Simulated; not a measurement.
# Au6Sn2O2, BLYP: a self-consistent calculation at fixed positions

Program: an electronic-structure code (development build), plane waves with its own PAW datasets. The cell is a known structure type with other elements put in, at an estimated volume. It was generated, and needn't be a real material.

## Input

Lengths are in Å, energies in eV and positions fractional. Keys for the starting density, mixing and convergence are left out.

```yaml
crystal:
  lattice:
    - [5.930125, 0.0, 0.0]
    - [0.0, 5.930125, 0.0]
    - [0.0, 0.0, 5.229215]
  atoms:
    - { symbol: Au, position: [0.0, 0.5, 0.5] }
    - { symbol: Au, position: [0.0, 0.0, 0.5] }
    - { symbol: Au, position: [0.5, 0.0, 0.5] }
    - { symbol: Au, position: [0.5, 0.5, 0.5] }
    - { symbol: Au, position: [0.25, 0.25, 0.81975] }
    - { symbol: Au, position: [0.75, 0.75, 0.18025] }
    - { symbol: Sn, position: [0.25, 0.25, 0.2656] }
    - { symbol: Sn, position: [0.75, 0.75, 0.7344] }
    - { symbol: O, position: [0.25, 0.75, 0.0] }
    - { symbol: O, position: [0.75, 0.25, 0.0] }
kpoints:
  mp_grid: { grid: [3, 3, 4], shift: [0.0, 0.0, 0.5] }
magnetization:
  spin_polarized: false
scf:
  occupations: { method: fermi_dirac }
  lower_state_search: "off"
hamiltonian:
  pseudopotentials: { kind: paw }
  xc: blyp
basis:
  ecutwfc: 420
```

## Result

- Free energy: -92260.4345 eV per cell, -9226.0435 eV per atom (its zero depends on the PAW datasets)
- Energy extrapolated to zero smearing: -92260.3055 eV per cell
- Valence electrons: 154
- k-points at the start of the run: 6
- Spin: not polarised

Electrons near each atom are the smooth valence density's integral over a sphere (radii in Å: Au 1.40, Sn 1.40, O 0.95). The spheres may overlap, only waves up to 11 Å⁻¹ are summed, and the values aren't ionic charges.

| Atom | Electrons |
|---|---|
| Au 1 | 18.14 |
| Au 2 | 18.14 |
| Au 3 | 18.14 |
| Au 4 | 18.14 |
| Au 5 | 18.10 |
| Au 6 | 18.10 |
| Sn 7 | 13.03 |
| Sn 8 | 13.03 |
| O 9 | 5.27 |
| O 10 | 5.27 |

Long-wave Fourier components of the smooth valence density, as its integral over the cell times exp(-iG·r), in electrons:

| h k l | d, Å | Re | Im |
|---|---|---|---|
| 0 0 1 | 5.229 | -41.3 | 0.00 |
| 1 1 0 | 4.193 | -39.0 | 0.00 |
| 1 -1 0 | 4.193 | 39.0 | 0.00 |
| 0 1 1 | 3.922 | 6.02 | 0.00 |
| 0 1 -1 | 3.922 | -6.02 | 0.00 |
| 1 0 1 | 3.922 | 6.02 | 0.00 |
| 1 0 -1 | 3.922 | -6.02 | 0.00 |
| 1 1 1 | 3.271 | 0.39 | 0.00 |
| 1 1 -1 | 3.271 | 0.39 | 0.00 |
| 1 -1 1 | 3.271 | -0.39 | 0.00 |
| 1 -1 -1 | 3.271 | -0.39 | 0.00 |
| 0 2 0 | 2.965 | -1.80 | 0.00 |
| 2 0 0 | 2.965 | -1.80 | 0.00 |
| 0 0 2 | 2.615 | 21.8 | 0.00 |

This state isn't known to be the ground state.
